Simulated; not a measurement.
# PdCl4Bi2, PBE with spin-orbit coupling: a self-consistent calculation at fixed positions

Program: an electronic-structure code (development build), plane waves with its own PAW datasets. The cell is a known structure type with other elements put in, at an estimated volume. It was generated, and needn't be a real material.

## Input

Lengths are in Å, energies in eV and positions fractional. Keys for the starting density, mixing and convergence are left out.

```yaml
crystal:
  lattice:
    - [7.382064, 0.0, 0.0]
    - [0.0, 7.382064, 0.0]
    - [0.0, 0.0, 4.412955]
  atoms:
    - { symbol: Pd, position: [0.0, 0.0, 0.0], spin: 1, spin_axis: [1.0, 0.0, 0.0] }
    - { symbol: Cl, position: [0.2278, 0.2278, 0.0] }
    - { symbol: Cl, position: [0.7722, 0.2278, 0.0] }
    - { symbol: Cl, position: [0.7722, 0.7722, 0.0] }
    - { symbol: Cl, position: [0.2278, 0.7722, 0.0] }
    - { symbol: Bi, position: [0.0, 0.5, 0.5] }
    - { symbol: Bi, position: [0.5, 0.0, 0.5] }
kpoints:
  mp_grid: { grid: [3, 3, 4], shift: [0.0, 0.0, 0.0] }
magnetization:
  noncollinear: true
  spin_orbit: true
scf:
  occupations: { method: cold, width: 0.0693 }
hamiltonian:
  pseudopotentials: { kind: paw_fr }
  xc: pbe
basis:
  ecutwfc: 420
```

## Result

- Free energy: -36172.3995 eV per cell, -5167.4856 eV per atom (its zero depends on the PAW datasets)
- Energy extrapolated to zero smearing: -36172.3987 eV per cell
- Valence electrons: 76
- k-points at the start of the run: 12
- Spin: spinor wavefunctions
- Total spin moment of the cell: about (0.0, 0.0, 0.0) μB

Electrons near each atom are the smooth valence density's integral over a sphere (radii in Å: Pd 1.40, Cl 1.28, Bi 1.40). The spheres may overlap, only waves up to 11 Å⁻¹ are summed, and the values aren't ionic charges. The spin moments are the program's own, under a smooth weight round each atom that overlaps its neighbours', so an atom can show some of a neighbour's spin and they needn't add up to the total.

| Atom | Electrons | Spin moment (x, y, z), μB |
|---|---|---|
| Pd 1 | 17.23 | 0.01, 0.00, 0.00 |
| Cl 2 | 6.16 | 0.00, 0.00, 0.00 |
| Cl 3 | 6.16 | 0.00, 0.00, 0.00 |
| Cl 4 | 6.16 | 0.00, 0.00, 0.00 |
| Cl 5 | 6.16 | 0.00, 0.00, 0.00 |
| Bi 6 | 12.65 | 0.00, 0.00, 0.00 |
| Bi 7 | 12.65 | 0.00, 0.00, 0.00 |

Long-wave Fourier components of the smooth valence density, as its integral over the cell times exp(-iG·r), in electrons:

| h k l | d, Å | Re | Im |
|---|---|---|---|
| 0 1 0 | 7.382 | 20.0 | 0.00 |
| 1 0 0 | 7.382 | 20.0 | 0.00 |
| 1 1 0 | 5.220 | -7.60 | 0.00 |
| 1 -1 0 | 5.220 | -7.60 | 0.00 |
| 0 0 1 | 4.413 | 13.4 | 0.00 |
| 0 1 1 | 3.788 | 16.0 | 0.00 |
| 0 1 -1 | 3.788 | 16.0 | 0.00 |
| 1 0 1 | 3.788 | 16.0 | 0.00 |
| 1 0 -1 | 3.788 | 16.0 | 0.00 |
| 0 2 0 | 3.691 | 15.2 | 0.00 |
| 2 0 0 | 3.691 | 15.2 | 0.00 |
| 1 1 1 | 3.370 | 30.5 | 0.00 |
| 1 1 -1 | 3.370 | 30.5 | 0.00 |
| 1 -1 1 | 3.370 | 30.5 | 0.00 |

This state isn't known to be the ground state.
